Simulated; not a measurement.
# La2In2Pd4, PBE: a self-consistent calculation at fixed positions

Program: an electronic-structure code (development build), plane waves with its own PAW datasets. The cell is disordered. It was generated, and needn't be a real material.

## Input

Lengths are in Å, energies in eV and positions fractional. Keys for the starting density, mixing and convergence are left out.

```yaml
crystal:
  lattice:
    - [5.573114, -1.080532, -1.193804]
    - [-0.702913, 4.920076, 0.016151]
    - [0.170311, -0.741441, 6.730822]
  atoms:
    - { symbol: La, position: [0.368355, 0.365581, 0.298734] }
    - { symbol: La, position: [0.172604, 0.254226, 0.784083] }
    - { symbol: In, position: [0.05925, 0.726133, 0.029761] }
    - { symbol: In, position: [0.912522, 0.747863, 0.441626] }
    - { symbol: Pd, position: [0.59321, 0.101894, 0.624411] }
    - { symbol: Pd, position: [0.516164, 0.969601, 0.978797] }
    - { symbol: Pd, position: [0.67203, 0.648427, 0.739312] }
    - { symbol: Pd, position: [0.827609, 0.199118, 0.325223] }
kpoints:
  mp_grid: { grid: [4, 4, 3], shift: [0.5, 0.0, 0.5] }
magnetization:
  spin_polarized: false
scf:
  occupations: { method: fermi_dirac }
  lower_state_search: "off"
hamiltonian:
  pseudopotentials: { kind: paw }
  xc: pbe
basis:
  ecutwfc: 420
```

## Result

- Free energy: -51589.7649 eV per cell, -6448.7206 eV per atom (its zero depends on the PAW datasets)
- Energy extrapolated to zero smearing: -51589.6895 eV per cell
- Valence electrons: 120
- k-points at the start of the run: 24
- Spin: not polarised

Electrons near each atom are the smooth valence density's integral over a sphere (radii in Å: La 1.40, In 1.40, Pd 1.40). The spheres may overlap, only waves up to 11 Å⁻¹ are summed, and the values aren't ionic charges.

| Atom | Electrons |
|---|---|
| La 1 | 8.28 |
| La 2 | 8.30 |
| In 3 | 11.61 |
| In 4 | 11.67 |
| Pd 5 | 17.37 |
| Pd 6 | 17.34 |
| Pd 7 | 17.45 |
| Pd 8 | 17.40 |

Long-wave Fourier components of the smooth valence density, as the integral over the cell of the density times exp(-iG·r), in electrons:

| h k l | d, Å | Re | Im |
|---|---|---|---|
| 0 0 1 | 6.588 | -4.15 | 9.49 |
| 1 0 0 | 5.375 | -11.1 | 27.0 |
| 1 0 -1 | 4.664 | -0.20 | 1.66 |
| 0 1 0 | 4.638 | 16.0 | -0.24 |
| 1 -1 0 | 4.326 | -12.0 | -2.12 |
| 0 1 -1 | 4.141 | 15.2 | 13.0 |
| 1 0 1 | 3.798 | -9.80 | -37.8 |
| 1 -1 -1 | 3.627 | -12.8 | -8.71 |
| 1 -1 1 | 3.604 | -5.15 | 9.12 |
| 0 1 1 | 3.519 | -6.58 | 14.4 |
| 0 0 2 | 3.294 | -1.78 | 6.30 |
| 1 0 -2 | 3.110 | 4.20 | -22.3 |
| 1 1 0 | 3.032 | -15.5 | 13.3 |
| 1 1 -1 | 3.030 | -19.4 | 14.1 |

This state isn't known to be the ground state.
